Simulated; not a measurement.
# AgAlS2, a composed functional: a self-consistent calculation at fixed positions

Program: an electronic-structure code (development build), plane waves with its own PAW datasets. The cell is strained, with displaced atoms. It was generated, and needn't be a real material.

## Input

Lengths are in Å, energies in eV and positions fractional. Keys for the starting density, mixing and convergence are left out.

```yaml
crystal:
  lattice:
    - [3.529818, 0.030175, 0.039739]
    - [-1.738776, 3.016693, -0.044614]
    - [0.077661, -0.055839, 6.989112]
  atoms:
    - { symbol: Ag, position: [0.329407, 0.660032, 0.558281] }
    - { symbol: Al, position: [0.983041, 0.989214, 0.009869] }
    - { symbol: S, position: [0.343966, 0.643971, 0.182022] }
    - { symbol: S, position: [0.663958, 0.335304, 0.817356] }
kpoints:
  mp_grid: { grid: [6, 6, 3], shift: [0.0, 0.0, 0.0] }
magnetization:
  spin_polarized: false
scf:
  occupations: { method: tetrahedron }
  lower_state_search: "off"
hamiltonian:
  pseudopotentials: { kind: paw }
  xc: { exchange: { rpw86: 0.45, b88: 0.55 }, correlation: pbe }
basis:
  ecutwfc: 420
```

## Result

- Free energy: -9988.3575 eV per cell, -2497.0894 eV per atom (its zero depends on the PAW datasets)
- Valence electrons: 34
- k-points at the start of the run: 56
- Spin: not polarised

Electrons near each atom are the smooth valence density's integral over a sphere (radii in Å: Ag 1.40, Al 1.40, S 1.32). The spheres may overlap, only waves up to 11 Å⁻¹ are summed, and the values aren't ionic charges.

| Atom | Electrons |
|---|---|
| Ag 1 | 17.90 |
| Al 2 | 2.43 |
| S 3 | 5.51 |
| S 4 | 5.50 |

Long-wave Fourier components of the smooth valence density, as the integral over the cell of the density times exp(-iG·r), in electrons:

| h k l | d, Å | Re | Im |
|---|---|---|---|
| 0 0 1 | 6.987 | -9.83 | 6.09 |
| 0 0 2 | 3.494 | 6.76 | -9.43 |
| 1 0 0 | 3.073 | -8.61 | -11.2 |
| 0 1 0 | 3.031 | -9.41 | 10.6 |
| 1 -1 0 | 3.027 | -7.78 | 11.3 |
| 1 0 1 | 2.825 | 4.78 | 7.97 |
| 1 -1 1 | 2.806 | 5.17 | -12.2 |
| 1 0 -1 | 2.801 | 4.47 | 11.9 |
| 0 1 -1 | 2.798 | 5.32 | -7.39 |
| 0 1 1 | 2.764 | 4.99 | -11.5 |
| 1 -1 -1 | 2.750 | 4.87 | -7.13 |
| 0 0 3 | 2.329 | -7.47 | 8.96 |
| 1 0 2 | 2.321 | -10.4 | -3.34 |
| 1 -1 2 | 2.320 | 5.08 | 9.60 |

This state isn't known to be the ground state.
